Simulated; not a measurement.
# GeCs2F6, revPBE: a self-consistent calculation at fixed positions

Program: an electronic-structure code (development build), plane waves with its own PAW datasets. The cell is a slab in vacuum. It was generated, and needn't be a real material.

## Input

Lengths are in Å, energies in eV and positions fractional. Keys for the starting density, mixing and convergence are left out.

```yaml
crystal:
  lattice:
    - [6.522171, 0.0, 0.0]
    - [3.289474, 5.580892, 0.0]
    - [0.0, 0.0, 19.7806685]
  atoms:
    - { symbol: Ge, position: [0.163772, 0.119937, 0.50374974] }
    - { symbol: Cs, position: [0.541578, 0.496893, 0.57028753] }
    - { symbol: Cs, position: [0.854649, 0.803729, 0.42971248] }
    - { symbol: F, position: [0.437086, 0.017729, 0.5577055] }
    - { symbol: F, position: [0.269341, 0.291704, 0.44383412] }
    - { symbol: F, position: [0.905344, 0.279823, 0.45823726] }
    - { symbol: F, position: [0.052946, 0.025499, 0.55829311] }
    - { symbol: F, position: [0.081331, 0.394425, 0.54956103] }
    - { symbol: F, position: [0.293294, 0.9028, 0.4418973] }
kpoints:
  mp_grid: { grid: [3, 3, 1], shift: [0.5, 0.0, 0.0] }
magnetization:
  spin_polarized: false
scf:
  occupations: { method: fermi_dirac, width: 0.0325 }
  lower_state_search: "off"
hamiltonian:
  pseudopotentials: { kind: paw }
  xc: revpbe
efield:
  axis: 3
  dipole_correction: true
basis:
  ecutwfc: 420
```

## Result

- Free energy: -20519.5925 eV per cell, -2279.9547 eV per atom (its zero depends on the PAW datasets)
- Energy extrapolated to zero smearing: -20519.5925 eV per cell
- Valence electrons: 74
- k-points at the start of the run: 5
- Spin: not polarised

Electrons near each atom are the smooth valence density's integral over a sphere (radii in Å: Ge 1.40, Cs 1.40, F 0.96). The spheres may overlap, only waves up to 11 Å⁻¹ are summed, and the values aren't ionic charges.

| Atom | Electrons |
|---|---|
| Ge 1 | 16.24 |
| Cs 2 | 6.70 |
| Cs 3 | 6.69 |
| F 4 | 6.72 |
| F 5 | 6.71 |
| F 6 | 6.81 |
| F 7 | 6.91 |
| F 8 | 6.76 |
| F 9 | 6.78 |

Long-wave Fourier components of the smooth valence density, as its integral over the cell times exp(-iG·r), in electrons:

| h k l | d, Å | Re | Im |
|---|---|---|---|
| 0 0 1 | 19.781 | -69.1 | 0.71 |
| 0 0 2 | 9.890 | 55.7 | -1.28 |
| 0 0 3 | 6.594 | -37.2 | 1.59 |
| 1 1 0 | 5.644 | -8.54 | -23.8 |
| 1 0 0 | 5.619 | 12.7 | -21.1 |
| 0 1 0 | 5.581 | 14.9 | -17.6 |
| 1 1 1 | 5.427 | 10.5 | 25.5 |
| 1 1 -1 | 5.427 | 6.03 | 20.9 |
| 1 0 1 | 5.405 | -11.9 | 17.8 |
| 1 0 -1 | 5.405 | -13.2 | 23.0 |
| 0 1 1 | 5.371 | -12.4 | 16.2 |
| 0 1 -1 | 5.371 | -16.3 | 18.6 |
| 0 0 4 | 4.945 | 17.6 | -1.61 |
| 1 1 2 | 4.902 | -11.0 | -24.9 |

This state isn't known to be the ground state.
